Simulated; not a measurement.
# CeAu4In2, PBEsol: a self-consistent calculation at fixed positions

Program: an electronic-structure code (development build), plane waves with its own PAW datasets. The cell is a crystal's, with a point defect. It was generated, and needn't be a real material.

## Input

Lengths are in Å, energies in eV and positions fractional. Keys for the starting density, mixing and convergence are left out.

```yaml
crystal:
  lattice:
    - [-3.61717, 6.8609, 3.356567]
    - [3.447563, -0.101962, 3.390884]
    - [3.405143, 3.354207, -0.059542]
  atoms:
    - { symbol: Ce, position: [0.497139, 0.532723, 0.93911] }
    - { symbol: Au, position: [0.123195, 0.36269, 0.213508] }
    - { symbol: Au, position: [0.612431, 0.867986, 0.267483] }
    - { symbol: Au, position: [0.370439, 0.098732, 0.803661] }
    - { symbol: Au, position: [0.881457, 0.628649, 0.72715] }
    - { symbol: In, position: [0.256772, 0.753951, 0.457969] }
    - { symbol: In, position: [0.763266, 0.245535, 0.509667] }
kpoints:
  mp_grid: { grid: [3, 4, 5], shift: [0.5, 0.0, 0.5] }
magnetization:
  spin_polarized: false
scf:
  occupations: { method: cold, width: 0.0678 }
  lower_state_search: "off"
hamiltonian:
  pseudopotentials: { kind: paw }
  xc: pbesol
basis:
  ecutwfc: 420
```

## Result

- Free energy: -69564.9037 eV per cell, -9937.8434 eV per atom (its zero depends on the PAW datasets)
- Energy extrapolated to zero smearing: -69564.9021 eV per cell
- Valence electrons: 114
- k-points at the start of the run: 31
- Spin: not polarised

Electrons near each atom are the smooth valence density's integral over a sphere (radii in Å: Ce 1.40, Au 1.40, In 1.40). The spheres may overlap, only waves up to 11 Å⁻¹ are summed, and the values aren't ionic charges.

| Atom | Electrons |
|---|---|
| Ce 1 | 9.53 |
| Au 2 | 17.75 |
| Au 3 | 17.94 |
| Au 4 | 17.98 |
| Au 5 | 17.74 |
| In 6 | 11.53 |
| In 7 | 11.43 |

Long-wave Fourier components of the smooth valence density, as its integral over the cell times exp(-iG·r), in electrons:

| h k l | d, Å | Re | Im |
|---|---|---|---|
| 1 0 0 | 7.995 | -9.68 | -1.97 |
| 0 1 0 | 4.146 | -4.14 | 3.22 |
| 1 0 1 | 4.114 | -11.3 | -9.10 |
| 0 1 1 | 4.104 | -4.61 | -8.27 |
| 1 -1 0 | 4.025 | -13.6 | 2.83 |
| 2 0 0 | 3.998 | -8.69 | 2.68 |
| 0 0 1 | 3.960 | -7.52 | 0.20 |
| 1 1 1 | 3.869 | -17.0 | 0.04 |
| 1 -1 -1 | 3.467 | -29.1 | -2.30 |
| 2 0 1 | 3.415 | -29.5 | 0.86 |
| 1 1 0 | 3.411 | -29.3 | -6.51 |
| 2 -1 0 | 3.218 | -3.83 | -2.14 |
| 1 0 -1 | 3.167 | -3.08 | -7.29 |
| 2 1 1 | 3.078 | -8.11 | 1.90 |

This state isn't known to be the ground state.
